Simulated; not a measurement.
# Sr2H2GeGa2, PBE with spin-orbit coupling: a self-consistent calculation at fixed positions

Program: an electronic-structure code (development build), plane waves with its own PAW datasets. The cell is a crystal's, with a point defect. It was generated, and needn't be a real material.

## Input

Lengths are in Å, energies in eV and positions fractional. Keys for the starting density, mixing and convergence are left out.

```yaml
crystal:
  lattice:
    - [4.269619, -0.123577, -4.838099]
    - [-2.219944, 3.697524, 0.018597]
    - [4.572684, 0.101943, 5.095603]
  atoms:
    - { symbol: Sr, position: [0.976927, 0.967841, 0.994573] }
    - { symbol: Sr, position: [0.483341, 0.028705, 0.5302] }
    - { symbol: H, position: [0.366429, 0.337088, 0.292537] }
    - { symbol: H, position: [0.838454, 0.327482, 0.785644] }
    - { symbol: Ge, position: [0.939789, 0.688336, 0.407436] }
    - { symbol: Ga, position: [0.017851, 0.304187, 0.577754] }
    - { symbol: Ga, position: [0.544759, 0.265308, 0.114567] }
kpoints:
  mp_grid: { grid: [3, 5, 3], shift: [0.5, 0.5, 0.0] }
magnetization:
  noncollinear: true
  spin_orbit: true
scf:
  occupations: { method: cold, width: 0.1303 }
hamiltonian:
  pseudopotentials: { kind: paw_fr }
  xc: pbe
basis:
  ecutwfc: 420
```

## Result

- Free energy: -18984.4465 eV per cell, -2712.0638 eV per atom (its zero depends on the PAW datasets)
- Energy extrapolated to zero smearing: -18984.4443 eV per cell
- Valence electrons: 62
- k-points at the start of the run: 23
- Spin: spinor wavefunctions, with every site's spin moment under 0.01 μB

Electrons near each atom are the smooth valence density's integral over a sphere (radii in Å: Sr 1.40, H 0.66, Ge 1.40, Ga 1.40). The spheres may overlap, only waves up to 11 Å⁻¹ are summed, and the values aren't ionic charges.

| Atom | Electrons |
|---|---|
| Sr 1 | 7.98 |
| Sr 2 | 8.06 |
| H 3 | 0.64 |
| H 4 | 0.65 |
| Ge 5 | 13.05 |
| Ga 6 | 12.08 |
| Ga 7 | 11.88 |

Long-wave Fourier components of the smooth valence density, as its integral over the cell times exp(-iG·r), in electrons:

| h k l | d, Å | Re | Im |
|---|---|---|---|
| 0 0 1 | 6.236 | -12.0 | -7.44 |
| 1 0 0 | 5.804 | 11.8 | 6.89 |
| 1 0 -1 | 4.957 | -16.9 | -4.24 |
| 1 -1 0 | 3.968 | -4.26 | -13.4 |
| 0 1 -1 | 3.937 | 2.16 | -8.14 |
| 1 -1 1 | 3.800 | -5.55 | -8.02 |
| 1 0 1 | 3.777 | -9.66 | 7.12 |
| 0 1 0 | 3.689 | 1.91 | -10.7 |
| 0 0 2 | 3.118 | 18.3 | -8.39 |
| 1 0 -2 | 3.114 | 9.68 | -10.1 |
| 0 1 -2 | 3.058 | 30.6 | 0.64 |
| 1 -1 -1 | 3.026 | 24.6 | -3.38 |
| 2 -1 0 | 2.976 | 14.3 | 9.03 |
| 2 0 -1 | 2.948 | -8.90 | -2.91 |

This state isn't known to be the ground state.
